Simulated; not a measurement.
# BaSe4Ag2Sn, r2SCAN: a self-consistent calculation at fixed positions

Program: an electronic-structure code (development build), plane waves with its own PAW datasets. The cell is a crystal's, with a point defect. It was generated, and needn't be a real material.

## Input

Lengths are in Å, energies in eV and positions fractional. Keys for the starting density, mixing and convergence are left out.

```yaml
crystal:
  lattice:
    - [-3.65952, 3.913707, 4.067953]
    - [3.817418, -3.801547, 4.101822]
    - [3.542195, 3.69023, -3.967068]
  atoms:
    - { symbol: Ba, position: [0.026649, 0.015213, 0.015054] }
    - { symbol: Se, position: [0.518589, 0.523262, 0.999557] }
    - { symbol: Ag, position: [0.677849, 0.199466, 0.506038] }
    - { symbol: Ag, position: [0.306011, 0.792443, 0.498573] }
    - { symbol: Se, position: [0.547309, 0.549017, 0.400261] }
    - { symbol: Sn, position: [0.146079, 0.118865, 0.572412] }
    - { symbol: Se, position: [0.506668, 0.869567, 0.024527] }
    - { symbol: Se, position: [0.927892, 0.505013, 0.028378] }
kpoints:
  mp_grid: { grid: [3, 3, 4], shift: [0.0, 0.5, 0.5] }
magnetization:
  spin_polarized: false
scf:
  occupations: { method: fermi_dirac }
  lower_state_search: "off"
hamiltonian:
  pseudopotentials: { kind: paw }
  xc: r2scan
basis:
  ecutwfc: 500
```

## Result

- Free energy: -49125.5134 eV per cell, -6140.6892 eV per atom (its zero depends on the PAW datasets)
- Energy extrapolated to zero smearing: -49125.4544 eV per cell
- Valence electrons: 126
- k-points at the start of the run: 18
- Spin: not polarised

Electrons near each atom are the smooth valence density's integral over a sphere (radii in Å: Ba 1.40, Se 1.40, Ag 1.40, Sn 1.40). The spheres may overlap, only waves up to 11 Å⁻¹ are summed, and the values aren't ionic charges.

| Atom | Electrons |
|---|---|
| Ba 1 | 7.34 |
| Se 2 | 15.00 |
| Ag 3 | 17.92 |
| Ag 4 | 18.03 |
| Se 5 | 14.98 |
| Sn 6 | 12.24 |
| Se 7 | 15.06 |
| Se 8 | 14.94 |

Long-wave Fourier components of the smooth valence density, as the integral over the cell of the density times exp(-iG·r), in electrons:

| h k l | d, Å | Re | Im |
|---|---|---|---|
| 1 0 0 | 5.641 | -27.9 | 1.46 |
| 0 1 0 | 5.570 | -6.79 | 8.72 |
| 0 1 -1 | 5.486 | -26.0 | 3.22 |
| 1 -1 0 | 5.369 | -8.55 | 1.35 |
| 1 0 -1 | 5.362 | 2.20 | 2.73 |
| 0 0 1 | 5.203 | -6.57 | -7.87 |
| 1 1 -1 | 4.082 | -31.2 | -2.14 |
| 1 -1 1 | 3.800 | 9.75 | 4.96 |
| 1 -1 -1 | 3.676 | 7.00 | 6.42 |
| 1 1 0 | 3.286 | 25.2 | -30.5 |
| 0 2 -1 | 3.262 | 37.3 | 28.6 |
| 2 0 -1 | 3.236 | 43.6 | 28.6 |
| 2 -1 0 | 3.162 | -1.21 | -21.2 |
| 1 -2 1 | 3.146 | 9.88 | 20.4 |

This state isn't known to be the ground state.
